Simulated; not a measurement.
# F6O2Au, PBE: a self-consistent calculation at fixed positions

Program: an electronic-structure code (development build), plane waves with its own PAW datasets. The cell is a crystal's, with a point defect. It was generated, and needn't be a real material.

## Input

Lengths are in Å, energies in eV and positions fractional. Keys for the starting density, mixing and convergence are left out.

```yaml
crystal:
  lattice:
    - [5.016262, -0.002705, -0.017137]
    - [-1.057044, 4.977126, 0.006132]
    - [-0.077787, -1.042079, 4.982995]
  atoms:
    - { symbol: F, position: [0.099152, 0.79064, 0.673215] }
    - { symbol: F, position: [0.929845, 0.243226, 0.319628] }
    - { symbol: F, position: [0.312221, 0.968536, 0.224798] }
    - { symbol: O, position: [0.700944, 0.049326, 0.807869] }
    - { symbol: Au, position: [0.997176, 0.005435, 0.988578] }
    - { symbol: F, position: [0.545076, 0.4423, 0.572418] }
    - { symbol: O, position: [0.458661, 0.572754, 0.4475] }
    - { symbol: F, position: [0.219878, 0.319228, 0.921668] }
    - { symbol: F, position: [0.78018, 0.683979, 0.095265] }
kpoints:
  mp_grid: { grid: [4, 4, 4], shift: [0.0, 0.5, 0.0] }
magnetization:
  spin_polarized: false
scf:
  occupations: { method: fermi_dirac }
  lower_state_search: "off"
hamiltonian:
  pseudopotentials: { kind: paw }
  xc: pbe
basis:
  ecutwfc: 420
```

## Result

- Free energy: -19113.1902 eV per cell, -2123.6878 eV per atom (its zero depends on the PAW datasets)
- Energy extrapolated to zero smearing: -19112.9935 eV per cell
- Valence electrons: 73
- k-points at the start of the run: 32
- Spin: not polarised

Electrons near each atom are the smooth valence density's integral over a sphere (radii in Å: F 0.96, O 0.95, Au 1.40). The spheres may overlap, only waves up to 11 Å⁻¹ are summed, and the values aren't ionic charges.

| Atom | Electrons |
|---|---|
| F 1 | 6.64 |
| F 2 | 6.62 |
| F 3 | 6.59 |
| O 4 | 5.44 |
| Au 5 | 18.81 |
| F 6 | 7.17 |
| O 7 | 6.11 |
| F 8 | 6.69 |
| F 9 | 6.62 |

Long-wave Fourier components of the smooth valence density, as its integral over the cell times exp(-iG·r), in electrons:

| h k l | d, Å | Re | Im |
|---|---|---|---|
| 0 0 1 | 4.983 | 12.9 | -0.02 |
| 1 0 0 | 4.897 | 13.6 | -1.21 |
| 0 1 0 | 4.872 | 12.7 | -0.90 |
| 0 1 -1 | 3.905 | 20.5 | -1.21 |
| 1 -1 0 | 3.901 | 20.7 | -0.58 |
| 1 0 -1 | 3.606 | 17.8 | 0.74 |
| 1 0 1 | 3.389 | 18.3 | 1.07 |
| 1 -1 1 | 3.258 | 13.6 | 3.93 |
| 0 1 1 | 3.175 | 16.8 | -1.50 |
| 1 1 0 | 3.132 | 16.0 | -2.86 |
| 1 -1 -1 | 2.914 | 12.0 | -0.20 |
| 1 1 -1 | 2.883 | 8.70 | -3.12 |
| 0 0 2 | 2.492 | 6.18 | 0.21 |
| 1 1 1 | 2.468 | -24.9 | 5.43 |

This state isn't known to be the ground state.
